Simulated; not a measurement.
# AuTbSn, PBE: a self-consistent calculation at fixed positions

Program: an electronic-structure code (development build), plane waves with its own PAW datasets. The cell is a known structure type with other elements put in, at an estimated volume. It was generated, and needn't be a real material.

## Input

Lengths are in Å, energies in eV and positions fractional. Keys for the starting density, mixing and convergence are left out.

```yaml
crystal:
  lattice:
    - [0.0, 3.38588433, 3.38588433]
    - [3.38588433, 0.0, 3.38588433]
    - [3.38588433, 3.38588433, 0.0]
  atoms:
    - { symbol: Au, position: [0.25, 0.25, 0.25] }
    - { symbol: Tb, position: [0.5, 0.5, 0.5], spin: 6, spin_axis: [1.0, 0.0, 0.0] }
    - { symbol: Sn, position: [0.0, 0.0, 0.0] }
kpoints:
  mp_grid: { grid: [5, 5, 5], shift: [0.0, 0.0, 0.0] }
magnetization:
  noncollinear: true
  spin_orbit: false
  spin_spiral: { q: [0.323, -0.481, -0.285] }
scf:
  occupations: { method: fermi_dirac }
hamiltonian:
  pseudopotentials: { kind: paw }
  xc: pbe
basis:
  ecutwfc: 420
```

## Result

- Free energy: -29119.7953 eV per cell, -9706.5984 eV per atom (its zero depends on the PAW datasets)
- Energy extrapolated to zero smearing: -29119.7109 eV per cell
- Valence electrons: 52
- k-points at the start of the run: 63
- Spin: spinor wavefunctions

Electrons near each atom are the smooth valence density's integral over a sphere (radii in Å: Au 1.40, Tb 1.40, Sn 1.40). The spheres may overlap, only waves up to 11 Å⁻¹ are summed, and the values aren't ionic charges. The spin moments are the program's own, under a smooth weight round each atom that overlaps its neighbours', so an atom can show some of a neighbour's spin and they needn't add up to the total. Each is in the spiral's frame at its atom.

| Atom | Electrons | Spin moment (x, y, z), μB |
|---|---|---|
| Au 1 | 17.98 | 0.00, 0.00, 0.00 |
| Tb 2 | 16.76 | 5.62, 0.00, 0.00 |
| Sn 3 | 12.28 | 0.00, 0.00, 0.00 |

Long-wave Fourier components of the smooth valence density, as the integral over the cell of the density times exp(-iG·r), in electrons:

| h k l | d, Å | Re | Im |
|---|---|---|---|
| 0 1 0 | 3.910 | -3.76 | -14.2 |
| 1 0 0 | 3.910 | -3.76 | -14.2 |
| 1 1 1 | 3.910 | -3.76 | 14.2 |
| 0 0 1 | 3.910 | -3.76 | -14.2 |
| 0 1 1 | 3.386 | 8.63 | 0.00 |
| 1 0 1 | 3.386 | 8.63 | 0.00 |
| 1 1 0 | 3.386 | 8.63 | 0.00 |
| 0 1 -1 | 2.394 | 25.0 | 0.00 |
| 1 0 -1 | 2.394 | 25.0 | 0.00 |
| 1 1 2 | 2.394 | 25.0 | 0.00 |
| 1 2 1 | 2.394 | 25.0 | 0.00 |
| 1 -1 0 | 2.394 | 25.0 | 0.00 |
| 2 1 1 | 2.394 | 25.0 | 0.00 |
| 0 2 1 | 2.042 | -2.53 | 7.16 |

This state isn't known to be the ground state. An open f shell has many self-consistent states, and a run often ends in a higher one.
